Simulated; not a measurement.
# Tl3Se3As, a composed functional: a self-consistent calculation at fixed positions

Program: an electronic-structure code (development build), plane waves with its own PAW datasets. The cell is disordered. It was generated, and needn't be a real material.

## Input

Lengths are in Å, energies in eV and positions fractional. Keys for the starting density, mixing and convergence are left out.

```yaml
crystal:
  lattice:
    - [6.309306, -0.30924, -0.307565]
    - [0.631908, 5.668627, 0.136715]
    - [1.091441, -0.739245, 5.915863]
  atoms:
    - { symbol: Tl, position: [0.613493, 0.300742, 0.286695] }
    - { symbol: Tl, position: [0.56929, 0.096713, 0.783725] }
    - { symbol: Tl, position: [0.18586, 0.018899, 0.191476] }
    - { symbol: Se, position: [0.055517, 0.947187, 0.704196] }
    - { symbol: Se, position: [0.769666, 0.787472, 0.351412] }
    - { symbol: Se, position: [0.406044, 0.600859, 0.732494] }
    - { symbol: As, position: [0.00123, 0.43736, 0.586929] }
kpoints:
  mp_grid: { grid: [3, 3, 3], shift: [0.5, 0.5, 0.5] }
magnetization:
  spin_polarized: false
scf:
  occupations: { method: fermi_dirac }
  lower_state_search: "off"
hamiltonian:
  pseudopotentials: { kind: paw }
  xc: { exchange: r2scan, correlation: pbe }
basis:
  ecutwfc: 500
```

## Result

- Free energy: -55665.5750 eV per cell, -7952.2250 eV per atom (its zero depends on the PAW datasets)
- Energy extrapolated to zero smearing: -55665.4881 eV per cell
- Valence electrons: 102
- k-points at the start of the run: 14
- Spin: not polarised

Electrons near each atom are the smooth valence density's integral over a sphere (radii in Å: Tl 1.40, Se 1.40, As 1.40). The spheres may overlap, only waves up to 11 Å⁻¹ are summed, and the values aren't ionic charges.

| Atom | Electrons |
|---|---|
| Tl 1 | 11.18 |
| Tl 2 | 11.19 |
| Tl 3 | 11.16 |
| Se 4 | 14.81 |
| Se 5 | 14.85 |
| Se 6 | 14.77 |
| As 7 | 13.54 |

Long-wave Fourier components of the smooth valence density, as the integral over the cell of the density times exp(-iG·r), in electrons:

| h k l | d, Å | Re | Im |
|---|---|---|---|
| 1 0 0 | 6.247 | 2.88 | 2.99 |
| 0 0 1 | 5.980 | -21.8 | 13.4 |
| 0 1 0 | 5.673 | 9.01 | 4.54 |
| 1 0 1 | 4.668 | 3.75 | -8.39 |
| 1 1 0 | 4.360 | 8.53 | 3.17 |
| 0 1 -1 | 4.308 | 14.4 | 0.03 |
| 1 -1 0 | 4.056 | 8.49 | -7.49 |
| 1 0 -1 | 4.040 | -27.8 | -10.1 |
| 0 1 1 | 3.947 | 7.05 | -10.0 |
| 1 -1 1 | 3.629 | -18.9 | -15.4 |
| 1 1 1 | 3.580 | 5.25 | 13.3 |
| 1 1 -1 | 3.469 | 12.5 | -15.3 |
| 1 -1 -1 | 3.138 | 14.8 | 4.90 |
| 2 0 0 | 3.124 | 12.9 | -12.1 |

This state isn't known to be the ground state.
